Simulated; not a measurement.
# Cl4Os, PBEsol: a self-consistent calculation at fixed positions

Program: an electronic-structure code (development build), plane waves with its own PAW datasets. The cell is strained, with displaced atoms. It was generated, and needn't be a real material.

## Input

Lengths are in Å, energies in eV and positions fractional. Keys for the starting density, mixing and convergence are left out.

```yaml
crystal:
  lattice:
    - [3.789427, 3.970161, -0.088866]
    - [3.776084, -3.957454, -0.047843]
    - [0.06138, 0.017541, -3.616718]
  atoms:
    - { symbol: Cl, position: [0.193447, 0.795662, 0.443036] }
    - { symbol: Cl, position: [0.829228, 0.19697, 0.500056] }
    - { symbol: Os, position: [0.989986, 0.999588, 0.005952] }
    - { symbol: Cl, position: [0.336136, 0.321963, 0.912859] }
    - { symbol: Cl, position: [0.661721, 0.74033, 0.038732] }
kpoints:
  mp_grid: { grid: [4, 4, 5], shift: [0.0, 0.0, 0.5] }
magnetization:
  spin_polarized: false
scf:
  occupations: { method: gaussian, width: 0.0261 }
  lower_state_search: "off"
hamiltonian:
  pseudopotentials: { kind: paw }
  xc: pbesol
basis:
  ecutwfc: 420
```

## Result

- Free energy: -15495.2545 eV per cell, -3099.0509 eV per atom (its zero depends on the PAW datasets)
- Energy extrapolated to zero smearing: -15495.2535 eV per cell
- Valence electrons: 44
- k-points at the start of the run: 42
- Spin: not polarised

Electrons near each atom are the smooth valence density's integral over a sphere (radii in Å: Cl 1.28, Os 1.40). The spheres may overlap, only waves up to 11 Å⁻¹ are summed, and the values aren't ionic charges.

| Atom | Electrons |
|---|---|
| Cl 1 | 6.23 |
| Cl 2 | 6.32 |
| Os 3 | 14.92 |
| Cl 4 | 6.11 |
| Cl 5 | 6.24 |

Long-wave Fourier components of the smooth valence density, as its integral over the cell times exp(-iG·r), in electrons:

| h k l | d, Å | Re | Im |
|---|---|---|---|
| 1 0 0 | 5.480 | 11.8 | 0.40 |
| 0 1 0 | 5.463 | 13.7 | 0.61 |
| 1 -1 0 | 3.964 | 13.2 | 3.09 |
| 1 1 0 | 3.781 | 13.3 | 1.57 |
| 0 0 1 | 3.615 | 10.1 | -0.72 |
| 1 0 1 | 3.063 | 4.12 | -0.37 |
| 0 1 1 | 3.041 | 9.17 | -0.56 |
| 0 1 -1 | 2.989 | 1.88 | 2.27 |
| 1 0 -1 | 2.974 | 1.81 | 2.15 |
| 2 0 0 | 2.740 | 1.49 | 1.57 |
| 0 2 0 | 2.732 | -1.46 | 1.85 |
| 1 -1 1 | 2.684 | 16.7 | 2.47 |
| 1 1 1 | 2.660 | -2.72 | -0.29 |
| 1 -1 -1 | 2.658 | 16.8 | -0.27 |

This state isn't known to be the ground state.
